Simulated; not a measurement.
# SeMg, PBE with spin-orbit coupling: a self-consistent calculation at fixed positions

Program: an electronic-structure code (development build), plane waves with its own PAW datasets. The cell is a known structure type with other elements put in, at an estimated volume. It was generated, and needn't be a real material.

## Input

Lengths are in Å, energies in eV and positions fractional. Keys for the starting density, mixing and convergence are left out.

```yaml
crystal:
  lattice:
    - [0.0, 2.718973, 2.718973]
    - [2.718973, 0.0, 2.718973]
    - [2.718973, 2.718973, 0.0]
  atoms:
    - { symbol: Se, position: [0.5, 0.5, 0.5] }
    - { symbol: Mg, position: [0.0, 0.0, 0.0] }
kpoints:
  mp_grid: { grid: [6, 6, 6], shift: [0.0, 0.0, 0.0] }
magnetization:
  noncollinear: true
  spin_orbit: true
scf:
  occupations: { method: gaussian, width: 0.2268 }
hamiltonian:
  pseudopotentials: { kind: paw_fr }
  xc: pbe
basis:
  ecutwfc: 420
```

## Result

- Free energy: -7395.5499 eV per cell, -3697.7750 eV per atom (its zero depends on the PAW datasets)
- Energy extrapolated to zero smearing: -7395.5499 eV per cell
- Valence electrons: 26
- k-points at the start of the run: 16
- Spin: spinor wavefunctions, with every site's spin moment under 0.01 μB

Electrons near each atom are the smooth valence density's integral over a sphere (radii in Å: Se 1.40, Mg 1.40). The spheres may overlap, only waves up to 11 Å⁻¹ are summed, and the values aren't ionic charges.

| Atom | Electrons |
|---|---|
| Se 1 | 15.21 |
| Mg 2 | 8.95 |

Long-wave Fourier components of the smooth valence density, as its integral over the cell times exp(-iG·r), in electrons:

| h k l | d, Å | Re | Im |
|---|---|---|---|
| 0 0 1 | 3.140 | -4.10 | 0.00 |
| 0 1 0 | 3.140 | -4.10 | 0.00 |
| 1 0 0 | 3.140 | -4.10 | 0.00 |
| 1 1 1 | 3.140 | -4.10 | 0.00 |
| 0 1 1 | 2.719 | 16.9 | 0.00 |
| 1 0 1 | 2.719 | 16.9 | 0.00 |
| 1 1 0 | 2.719 | 16.9 | 0.00 |
| 0 1 -1 | 1.923 | 13.0 | 0.00 |
| 1 0 -1 | 1.923 | 13.0 | 0.00 |
| 1 1 2 | 1.923 | 13.0 | 0.00 |
| 1 2 1 | 1.923 | 13.0 | 0.00 |
| 1 -1 0 | 1.923 | 13.0 | 0.00 |
| 2 1 1 | 1.923 | 13.0 | 0.00 |
| 1 1 -1 | 1.640 | -1.22 | 0.00 |

This state isn't known to be the ground state.
